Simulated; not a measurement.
# Cs4Ni2P4, r2SCAN: a self-consistent calculation at fixed positions

Program: an electronic-structure code (development build), plane waves with its own PAW datasets. The cell is a known structure type with other elements put in, at an estimated volume. It was generated, and needn't be a real material.

## Input

Lengths are in Å, energies in eV and positions fractional. Keys for the starting density, mixing and convergence are left out.

```yaml
crystal:
  lattice:
    - [0.0, 0.0, 6.058368]
    - [6.906599, -3.648123, 3.029184]
    - [6.906599, 3.648123, -3.029184]
  atoms:
    - { symbol: Cs, position: [0.3364, 0.0147, 0.6875] }
    - { symbol: Cs, position: [0.6636, 0.9853, 0.3125] }
    - { symbol: Cs, position: [0.1636, 0.6875, 0.0147] }
    - { symbol: Cs, position: [0.8364, 0.3125, 0.9853] }
    - { symbol: Ni, position: [0.25, 0.5, 0.5] }
    - { symbol: Ni, position: [0.75, 0.5, 0.5] }
    - { symbol: P, position: [0.348, 0.7393, 0.4353] }
    - { symbol: P, position: [0.652, 0.2607, 0.5647] }
    - { symbol: P, position: [0.152, 0.4353, 0.7393] }
    - { symbol: P, position: [0.848, 0.5647, 0.2607] }
kpoints:
  mp_grid: { grid: [4, 3, 3], shift: [0.0, 0.0, 0.0] }
magnetization:
  spin_polarized: false
scf:
  occupations: { method: fermi_dirac }
  lower_state_search: "off"
hamiltonian:
  pseudopotentials: { kind: paw }
  xc: r2scan
basis:
  ecutwfc: 500
```

## Result

- Free energy: -37474.3407 eV per cell, -3747.4341 eV per atom (its zero depends on the PAW datasets)
- Energy extrapolated to zero smearing: -37474.2004 eV per cell
- Valence electrons: 92
- k-points at the start of the run: 14
- Spin: not polarised

Electrons near each atom are the smooth valence density's integral over a sphere (radii in Å: Cs 1.40, Ni 1.38, P 1.39). The spheres may overlap, only waves up to 11 Å⁻¹ are summed, and the values aren't ionic charges.

| Atom | Electrons |
|---|---|
| Cs 1 | 6.71 |
| Cs 2 | 6.71 |
| Cs 3 | 6.71 |
| Cs 4 | 6.71 |
| Ni 5 | 18.03 |
| Ni 6 | 18.03 |
| P 7 | 4.50 |
| P 8 | 4.50 |
| P 9 | 4.50 |
| P 10 | 4.50 |

Long-wave Fourier components of the smooth valence density, as its integral over the cell times exp(-iG·r), in electrons:

| h k l | d, Å | Re | Im |
|---|---|---|---|
| 0 1 1 | 6.907 | 33.4 | 0.00 |
| 0 0 1 | 6.452 | -33.4 | 0.00 |
| 0 1 0 | 6.452 | -33.4 | 0.00 |
| 0 1 2 | 3.894 | -38.2 | 0.00 |
| 0 2 1 | 3.894 | -38.2 | 0.00 |
| 1 0 -2 | 3.864 | 6.49 | 0.00 |
| 1 1 1 | 3.864 | 6.49 | 0.00 |
| 1 2 0 | 3.864 | -6.49 | 0.00 |
| 1 -1 -1 | 3.864 | -6.49 | 0.00 |
| 0 1 -1 | 3.648 | 18.2 | 0.00 |
| 0 2 2 | 3.453 | 10.5 | 0.00 |
| 0 0 2 | 3.226 | 28.3 | 0.00 |
| 0 2 0 | 3.226 | 28.3 | 0.00 |
| 1 0 1 | 3.048 | 12.5 | 0.00 |

This state isn't known to be the ground state.
